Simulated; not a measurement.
# W2Zn2O8, PBE: a self-consistent calculation at fixed positions

Program: an electronic-structure code (development build), plane waves with its own PAW datasets. The cell is disordered. It was generated, and needn't be a real material.

## Input

Lengths are in Å, energies in eV and positions fractional. Keys for the starting density, mixing and convergence are left out.

```yaml
crystal:
  lattice:
    - [5.244238, -1.71088, 0.075792]
    - [-0.388463, 4.845179, 0.0036]
    - [-0.02126, 1.458744, 6.150083]
  atoms:
    - { symbol: W, position: [0.808387, 0.0218, 0.865322] }
    - { symbol: W, position: [0.20061, 0.679829, 0.884935] }
    - { symbol: Zn, position: [0.943051, 0.849241, 0.486676] }
    - { symbol: Zn, position: [0.798065, 0.448331, 0.23798] }
    - { symbol: O, position: [0.543459, 0.085879, 0.516672] }
    - { symbol: O, position: [0.127701, 0.279811, 0.234712] }
    - { symbol: O, position: [0.640831, 0.445176, 0.899902] }
    - { symbol: O, position: [0.369106, 0.182708, 0.102617] }
    - { symbol: O, position: [0.304931, 0.246677, 0.802929] }
    - { symbol: O, position: [0.506851, 0.762729, 0.204285] }
    - { symbol: O, position: [0.530967, 0.609631, 0.630817] }
    - { symbol: O, position: [0.299419, 0.731239, 0.439878] }
kpoints:
  mp_grid: { grid: [4, 4, 3], shift: [0.0, 0.5, 0.0] }
magnetization:
  spin_polarized: false
scf:
  occupations: { method: fermi_dirac }
  lower_state_search: "off"
hamiltonian:
  pseudopotentials: { kind: paw }
  xc: pbe
basis:
  ecutwfc: 420
```

## Result

- Free energy: -31914.4866 eV per cell, -2659.5406 eV per atom (its zero depends on the PAW datasets)
- Energy extrapolated to zero smearing: -31914.3236 eV per cell
- Valence electrons: 100
- k-points at the start of the run: 24
- Spin: not polarised

Electrons near each atom are the smooth valence density's integral over a sphere (radii in Å: W 1.40, Zn 1.40, O 0.95). The spheres may overlap, only waves up to 11 Å⁻¹ are summed, and the values aren't ionic charges.

| Atom | Electrons |
|---|---|
| W 1 | 11.72 |
| W 2 | 11.71 |
| Zn 3 | 11.02 |
| Zn 4 | 10.99 |
| O 5 | 5.32 |
| O 6 | 5.37 |
| O 7 | 5.40 |
| O 8 | 5.29 |
| O 9 | 5.36 |
| O 10 | 5.33 |
| O 11 | 5.33 |
| O 12 | 5.26 |

Long-wave Fourier components of the smooth valence density, as its integral over the cell times exp(-iG·r), in electrons:

| h k l | d, Å | Re | Im |
|---|---|---|---|
| 0 0 1 | 6.147 | 4.82 | 1.59 |
| 1 0 0 | 5.089 | -2.64 | 2.21 |
| 0 1 0 | 4.371 | -1.32 | 6.67 |
| 1 -1 0 | 4.203 | 1.13 | -1.54 |
| 0 1 1 | 4.014 | -10.7 | -4.73 |
| 1 0 1 | 3.980 | 0.97 | -5.30 |
| 1 0 -1 | 3.862 | -4.26 | 0.00 |
| 1 -1 -1 | 3.827 | 2.60 | -3.15 |
| 0 1 -1 | 3.235 | -2.30 | -17.8 |
| 1 -1 1 | 3.196 | -7.37 | 8.39 |
| 0 0 2 | 3.073 | -1.84 | 11.9 |
| 0 1 2 | 2.832 | 8.63 | 15.4 |
| 1 1 0 | 2.825 | 5.72 | 3.36 |
| 1 -1 -2 | 2.743 | 2.17 | 0.13 |

This state isn't known to be the ground state.
